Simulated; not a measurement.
# MgCa, PBE: a self-consistent calculation at fixed positions

Program: an electronic-structure code (development build), plane waves with its own PAW datasets. The cell is a known structure type with other elements put in, at an estimated volume. It was generated, and needn't be a real material.

## Input

Lengths are in Å, energies in eV and positions fractional. Keys for the starting density, mixing and convergence are left out.

```yaml
crystal:
  lattice:
    - [3.759621, 0.0, 0.0]
    - [0.0, 3.759621, 0.0]
    - [0.0, 0.0, 3.759621]
  atoms:
    - { symbol: Mg, position: [0.0, 0.0, 0.0] }
    - { symbol: Ca, position: [0.5, 0.5, 0.5] }
kpoints:
  mp_grid: { grid: [5, 5, 5], shift: [0.5, 0.5, 0.5] }
magnetization:
  spin_polarized: false
scf:
  occupations: { method: gaussian, width: 0.1004 }
  lower_state_search: "off"
hamiltonian:
  pseudopotentials: { kind: paw }
  xc: pbe
basis:
  ecutwfc: 420
```

## Result

- Free energy: -3740.6270 eV per cell, -1870.3135 eV per atom (its zero depends on the PAW datasets)
- Energy extrapolated to zero smearing: -3740.6193 eV per cell
- Valence electrons: 20
- k-points at the start of the run: 10
- Spin: not polarised

Electrons near each atom are the smooth valence density's integral over a sphere (radii in Å: Mg 1.40, Ca 1.40). The spheres may overlap, only waves up to 11 Å⁻¹ are summed, and the values aren't ionic charges.

| Atom | Electrons |
|---|---|
| Mg 1 | 8.94 |
| Ca 2 | 8.48 |

Long-wave Fourier components of the smooth valence density, as its integral over the cell times exp(-iG·r), in electrons:

| h k l | d, Å | Re | Im |
|---|---|---|---|
| 0 0 1 | 3.760 | 1.21 | 0.00 |
| 0 1 0 | 3.760 | 1.21 | 0.00 |
| 1 0 0 | 3.760 | 1.21 | 0.00 |
| 0 1 1 | 2.659 | 11.7 | 0.00 |
| 0 1 -1 | 2.659 | 11.7 | 0.00 |
| 1 0 1 | 2.659 | 11.7 | 0.00 |
| 1 0 -1 | 2.659 | 11.7 | 0.00 |
| 1 1 0 | 2.659 | 11.7 | 0.00 |
| 1 -1 0 | 2.659 | 11.7 | 0.00 |
| 1 1 1 | 2.171 | 1.93 | 0.00 |
| 1 1 -1 | 2.171 | 1.93 | 0.00 |
| 1 -1 1 | 2.171 | 1.93 | 0.00 |
| 1 -1 -1 | 2.171 | 1.93 | 0.00 |
| 0 0 2 | 1.880 | 8.83 | 0.00 |

This state isn't known to be the ground state.
